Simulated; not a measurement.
# F6TiTl, r2SCAN +U: a self-consistent calculation at fixed positions

Program: an electronic-structure code (development build), plane waves with its own PAW datasets. The cell is a known structure type with other elements put in, then strained and with its atoms displaced. It was generated, and needn't be a real material.

## Input

Lengths are in Å, energies in eV and positions fractional. Keys for the starting density, mixing and convergence are left out.

```yaml
crystal:
  lattice:
    - [-0.095946, 4.184049, 4.235583]
    - [4.121915, -0.004549, 4.144186]
    - [4.069285, 4.040022, 0.048081]
  atoms:
    - { symbol: F, position: [0.787971, 0.217971, 0.211589], spin: 0.0 }
    - { symbol: F, position: [0.212133, 0.793271, 0.198093], spin: 0.0 }
    - { symbol: F, position: [0.227316, 0.802329, 0.783726], spin: 0.0 }
    - { symbol: F, position: [0.794979, 0.210015, 0.784214], spin: 0.0 }
    - { symbol: F, position: [0.186661, 0.216456, 0.797204], spin: 0.0 }
    - { symbol: F, position: [0.770367, 0.791346, 0.237735], spin: 0.0 }
    - { symbol: Ti, position: [0.007118, 0.988469, 0.992384], spin: 1.0 }
    - { symbol: Tl, position: [0.488112, 0.504272, 0.49226], spin: 0.0 }
kpoints:
  mp_grid: { grid: [4, 4, 4], shift: [0.0, 0.0, 0.0] }
magnetization:
  spin_polarized: true
scf:
  occupations: { method: fermi_dirac }
hamiltonian:
  pseudopotentials: { kind: paw }
  xc: r2scan
  hubbard:
    projectors: all-electron-ortho-atomic
    sites: [{ species: Ti, l: d, u_eff: 4.59 }]
basis:
  ecutwfc: 500
```

## Result

- Free energy: -18821.8765 eV per cell, -2352.7346 eV per atom (its zero depends on the PAW datasets)
- Energy extrapolated to zero smearing: -18821.8580 eV per cell
- Valence electrons: 67
- k-points at the start of the run: 36
- Spin: collinear
- Total spin moment of the cell: about 0.8 μB

Electrons near each atom are the smooth valence density's integral over a sphere (radii in Å: F 0.96, Ti 1.40, Tl 1.40). The spheres may overlap, only waves up to 11 Å⁻¹ are summed, and the values aren't ionic charges. The spin moments are the program's own, from other spheres that don't overlap.

| Atom | Electrons | Spin moment, μB |
|---|---|---|
| F 1 | 6.78 | 0.07 |
| F 2 | 6.87 | 0.05 |
| F 3 | 6.89 | 0.04 |
| F 4 | 6.83 | 0.04 |
| F 5 | 6.85 | 0.04 |
| F 6 | 6.79 | 0.05 |
| Ti 7 | 14.70 | 0.02 |
| Tl 8 | 10.97 | 0.21 |

Eigenvalues of the Hubbard occupation matrices (spin up; spin down):

- Ti 7 3d: 0.15 0.15 0.16 0.27 0.28; 0.15 0.16 0.16 0.26 0.26

Long-wave Fourier components of the smooth valence density, as its integral over the cell times exp(-iG·r), in electrons:

| h k l | d, Å | Re | Im |
|---|---|---|---|
| 1 0 0 | 4.909 | 8.66 | -0.78 |
| 0 1 0 | 4.768 | 9.23 | 0.51 |
| 1 1 1 | 4.760 | 10.8 | -0.55 |
| 0 0 1 | 4.686 | 8.23 | -0.10 |
| 1 1 0 | 4.164 | 31.4 | -2.35 |
| 0 1 1 | 4.141 | 31.2 | 0.61 |
| 1 0 1 | 4.111 | 31.4 | 0.65 |
| 2 1 1 | 2.975 | 5.89 | -1.43 |
| 1 -1 0 | 2.971 | 5.17 | 1.59 |
| 1 0 -1 | 2.950 | 5.04 | -3.07 |
| 1 2 1 | 2.922 | 6.05 | 3.33 |
| 0 1 -1 | 2.878 | 5.07 | -1.40 |
| 1 1 2 | 2.867 | 5.42 | 0.68 |
| 2 1 0 | 2.545 | -2.55 | -2.87 |

This state isn't known to be the ground state.
